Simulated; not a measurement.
# Ni2Mn5AgN2, a composed functional +U: a self-consistent calculation at fixed positions

Program: an electronic-structure code (development build), plane waves with its own PAW datasets. The cell is a crystal's, with a point defect. It was generated, and needn't be a real material.

## Input

Lengths are in Å, energies in eV and positions fractional. Keys for the starting density, mixing and convergence are left out.

```yaml
crystal:
  lattice:
    - [8.310699, 0.042356, 0.020806]
    - [0.021178, 3.919094, -0.072988]
    - [0.010403, -0.072988, 3.846696]
  atoms:
    - { symbol: Ni, position: [0.992097, 0.000227, 0.003106] }
    - { symbol: Ni, position: [0.488084, 0.969637, 0.954744] }
    - { symbol: Mn, position: [0.00727, 0.536834, 0.538832] }
    - { symbol: Mn, position: [0.495987, 0.523325, 0.494968] }
    - { symbol: Mn, position: [0.262395, 0.96018, 0.569767] }
    - { symbol: Ag, position: [0.771249, 0.997238, 0.485448] }
    - { symbol: Mn, position: [0.257395, 0.527991, 0.988864] }
    - { symbol: Mn, position: [0.765179, 0.443455, 0.025399] }
    - { symbol: "N", position: [0.237962, 0.498938, 0.443959] }
    - { symbol: "N", position: [0.777401, 0.477648, 0.483102] }
kpoints:
  mp_grid: { grid: [2, 5, 5], shift: [0.0, 0.0, 0.0] }
magnetization:
  spin_polarized: false
scf:
  occupations: { method: fermi_dirac }
  lower_state_search: "off"
hamiltonian:
  pseudopotentials: { kind: paw }
  xc: { exchange: { b88: 0.32, rpbe: 0.68 }, correlation: pbesol }
  hubbard:
    projectors: all-electron-ortho-atomic
    sites:
      - { species: Mn, l: d, u_eff: 2.57 }
      - { species: Ni, l: d, u_eff: 6.7 }
basis:
  ecutwfc: 420
```

## Result

- Free energy: -39601.7139 eV per cell, -3960.1714 eV per atom (its zero depends on the PAW datasets)
- Energy extrapolated to zero smearing: -39601.5359 eV per cell
- Valence electrons: 140
- k-points at the start of the run: 26
- Spin: not polarised

Electrons near each atom are the smooth valence density's integral over a sphere (radii in Å: Ni 1.38, Mn 1.40, Ag 1.40, N 1.02). The spheres may overlap, only waves up to 11 Å⁻¹ are summed, and the values aren't ionic charges.

| Atom | Electrons |
|---|---|
| Ni 1 | 17.63 |
| Ni 2 | 17.62 |
| Mn 3 | 14.84 |
| Mn 4 | 14.31 |
| Mn 5 | 14.88 |
| Ag 6 | 18.72 |
| Mn 7 | 15.11 |
| Mn 8 | 15.06 |
| N 9 | 5.14 |
| N 10 | 5.23 |

Eigenvalues of the Hubbard occupation matrices (for one spin):

- Ni 1 3d: 0.86 0.90 0.92 0.95 0.96
- Ni 2 3d: 0.86 0.89 0.92 0.95 0.96
- Mn 3 3d: 0.31 0.48 0.58 0.64 0.92
- Mn 4 3d: 0.23 0.26 0.76 0.77 0.90
- Mn 5 3d: 0.42 0.50 0.56 0.63 0.82
- Mn 7 3d: 0.41 0.50 0.54 0.63 0.85
- Mn 8 3d: 0.32 0.40 0.56 0.81 0.86

Long-wave Fourier components of the smooth valence density, as its integral over the cell times exp(-iG·r), in electrons:

| h k l | d, Å | Re | Im |
|---|---|---|---|
| 1 0 0 | 8.310 | 3.16 | 2.00 |
| 2 0 0 | 4.155 | -3.30 | 13.5 |
| 0 1 0 | 3.917 | 2.50 | 7.99 |
| 0 0 1 | 3.845 | -2.65 | 7.36 |
| 1 1 0 | 3.558 | 9.51 | 1.32 |
| 1 -1 0 | 3.529 | -9.36 | 6.58 |
| 1 0 1 | 3.497 | 7.79 | -5.58 |
| 1 0 -1 | 3.482 | -8.66 | -1.11 |
| 2 1 0 | 2.865 | 10.5 | 10.8 |
| 2 -1 0 | 2.835 | 10.6 | -0.62 |
| 2 0 1 | 2.830 | 12.5 | 6.03 |
| 2 0 -1 | 2.814 | 13.4 | -3.51 |
| 0 1 -1 | 2.797 | 14.4 | -11.6 |
| 3 0 0 | 2.770 | -5.83 | -3.79 |

This state isn't known to be the ground state.
